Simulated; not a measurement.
# Pb2W2O8Hg, r2SCAN +U: a self-consistent calculation at fixed positions

Program: an electronic-structure code (development build), plane waves with its own PAW datasets. The cell is a crystal's, with a point defect. It was generated, and needn't be a real material.

## Input

Lengths are in Å, energies in eV and positions fractional. Keys for the starting density, mixing and convergence are left out.

```yaml
crystal:
  lattice:
    - [0.033571, 5.661551, -0.016014]
    - [5.656055, 0.033571, -0.005437]
    - [2.850789, 2.865161, -6.31065]
  atoms:
    - { symbol: Pb, position: [0.871617, 0.628138, 0.743834] }
    - { symbol: Pb, position: [0.126082, 0.366853, 0.257068] }
    - { symbol: W, position: [0.374491, 0.135195, 0.747652] }
    - { symbol: W, position: [0.62576, 0.880857, 0.251069] }
    - { symbol: O, position: [0.151379, 0.278005, 0.912861] }
    - { symbol: O, position: [0.772884, 0.937188, 0.413131] }
    - { symbol: O, position: [0.420245, 0.816131, 0.916189] }
    - { symbol: O, position: [0.323626, 0.646613, 0.409671] }
    - { symbol: O, position: [0.839628, 0.726023, 0.086255] }
    - { symbol: O, position: [0.245046, 0.08121, 0.568355] }
    - { symbol: O, position: [0.575769, 0.192064, 0.079915] }
    - { symbol: O, position: [0.677458, 0.345694, 0.586407] }
    - { symbol: Hg, position: [0.825399, 0.076107, 0.822074] }
kpoints:
  mp_grid: { grid: [4, 4, 3], shift: [0.0, 0.0, 0.0] }
magnetization:
  spin_polarized: false
scf:
  occupations: { method: fermi_dirac }
  lower_state_search: "off"
hamiltonian:
  pseudopotentials: { kind: paw }
  xc: r2scan
  hubbard:
    projectors: all-electron-ortho-atomic
    sites: [{ species: W, l: d, u_eff: 2.06 }]
basis:
  ecutwfc: 500
```

## Result

- Free energy: -63005.3495 eV per cell, -4846.5653 eV per atom (its zero depends on the PAW datasets)
- Energy extrapolated to zero smearing: -63005.3044 eV per cell
- Valence electrons: 124
- k-points at the start of the run: 26
- Spin: not polarised

Electrons near each atom are the smooth valence density's integral over a sphere (radii in Å: Pb 1.40, W 1.40, O 0.95, Hg 1.40). The spheres may overlap, only waves up to 11 Å⁻¹ are summed, and the values aren't ionic charges.

| Atom | Electrons |
|---|---|
| Pb 1 | 11.83 |
| Pb 2 | 11.69 |
| W 3 | 13.62 |
| W 4 | 13.53 |
| O 5 | 5.73 |
| O 6 | 5.71 |
| O 7 | 5.72 |
| O 8 | 5.70 |
| O 9 | 5.74 |
| O 10 | 5.71 |
| O 11 | 5.76 |
| O 12 | 5.80 |
| Hg 13 | 19.00 |

Eigenvalues of the Hubbard occupation matrices (for one spin):

- W 3 5d: 0.37 0.37 0.38 0.38 0.41
- W 4 5d: 0.36 0.37 0.38 0.38 0.40

Long-wave Fourier components of the smooth valence density, as its integral over the cell times exp(-iG·r), in electrons:

| h k l | d, Å | Re | Im |
|---|---|---|---|
| 0 0 1 | 6.300 | 6.43 | 15.4 |
| 1 0 1 | 5.175 | -3.60 | 13.6 |
| 0 1 1 | 5.163 | 19.8 | 9.50 |
| 0 1 0 | 5.156 | 20.8 | -9.47 |
| 1 0 0 | 5.153 | 0.25 | 15.1 |
| 1 1 1 | 4.025 | -1.95 | 14.0 |
| 1 -1 0 | 3.978 | 1.26 | 15.2 |
| 1 1 2 | 3.400 | 21.1 | 3.70 |
| 1 1 0 | 3.384 | -23.1 | 8.83 |
| 1 0 2 | 3.382 | -5.60 | -2.73 |
| 0 1 2 | 3.375 | -7.82 | 13.6 |
| 0 1 -1 | 3.369 | -6.92 | -11.9 |
| 1 -1 1 | 3.367 | 20.9 | 6.06 |
| 1 0 -1 | 3.364 | 7.68 | 0.21 |

This state isn't known to be the ground state.
